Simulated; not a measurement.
# P2Tl2O8, r2SCAN: a self-consistent calculation at fixed positions

Program: an electronic-structure code (development build), plane waves with its own PAW datasets. The cell is strained, with displaced atoms. It was generated, and needn't be a real material. It carries a charge of -2 e.

## Input

Lengths are in Å, energies in eV and positions fractional. Keys for the starting density, mixing and convergence are left out.

```yaml
crystal:
  lattice:
    - [2.797973, 4.103634, -0.039982]
    - [2.77109, -4.085527, -0.006708]
    - [0.061195, 0.029374, -7.165476]
  atoms:
    - { symbol: P, position: [0.37094, 0.63654, 0.754462] }
    - { symbol: P, position: [0.649834, 0.365291, 0.25134] }
    - { symbol: Tl, position: [0.019688, 0.007517, 0.005111] }
    - { symbol: Tl, position: [0.010251, 0.991108, 0.49546] }
    - { symbol: O, position: [0.704651, 0.756279, 0.74308] }
    - { symbol: O, position: [0.275512, 0.246844, 0.258556] }
    - { symbol: O, position: [0.77141, 0.702284, 0.244829] }
    - { symbol: O, position: [0.215194, 0.26177, 0.747754] }
    - { symbol: O, position: [0.254325, 0.750745, 0.927694] }
    - { symbol: O, position: [0.743023, 0.243466, 0.426498] }
    - { symbol: O, position: [0.763539, 0.251611, 0.058225] }
    - { symbol: O, position: [0.257415, 0.755334, 0.572991] }
kpoints:
  mp_grid: { grid: [4, 4, 3], shift: [0.0, 0.5, 0.0] }
magnetization:
  spin_polarized: false
scf:
  occupations: { method: fermi_dirac }
  lower_state_search: "off"
hamiltonian:
  pseudopotentials: { kind: paw }
  xc: r2scan
total_charge: -2
basis:
  ecutwfc: 500
```

## Result

- Free energy: -28966.7149 eV per cell, -2413.8929 eV per atom (its zero depends on the PAW datasets)
- Energy extrapolated to zero smearing: -28966.6669 eV per cell
- Valence electrons: 86
- k-points at the start of the run: 24
- Spin: not polarised

Electrons near each atom are the smooth valence density's integral over a sphere (radii in Å: P 1.39, Tl 1.40, O 0.95). The spheres may overlap, only waves up to 11 Å⁻¹ are summed, and the values aren't ionic charges.

| Atom | Electrons |
|---|---|
| P 1 | 8.60 |
| P 2 | 8.45 |
| Tl 3 | 11.59 |
| Tl 4 | 11.58 |
| O 5 | 5.93 |
| O 6 | 5.80 |
| O 7 | 5.94 |
| O 8 | 5.80 |
| O 9 | 5.96 |
| O 10 | 5.94 |
| O 11 | 5.85 |
| O 12 | 5.91 |

Long-wave Fourier components of the smooth valence density, as the integral over the cell of the density times exp(-iG·r), in electrons:

| h k l | d, Å | Re | Im |
|---|---|---|---|
| 0 0 1 | 7.165 | -0.16 | -0.21 |
| 1 0 0 | 4.619 | 14.7 | -1.64 |
| 0 1 0 | 4.591 | 14.0 | -0.11 |
| 1 -1 0 | 4.094 | 15.8 | -1.09 |
| 1 0 1 | 3.915 | 13.1 | -1.30 |
| 0 1 1 | 3.882 | -12.9 | 0.01 |
| 1 0 -1 | 3.849 | -11.5 | 1.08 |
| 0 1 -1 | 3.849 | 11.9 | -1.48 |
| 0 0 2 | 3.582 | 5.13 | 0.36 |
| 1 -1 1 | 3.567 | -10.5 | 0.12 |
| 1 -1 -1 | 3.543 | 9.41 | 1.29 |
| 1 0 2 | 2.856 | 15.5 | -1.28 |
| 0 1 2 | 2.837 | 17.8 | -0.26 |
| 0 1 -2 | 2.812 | 14.7 | -0.36 |

This state isn't known to be the ground state.
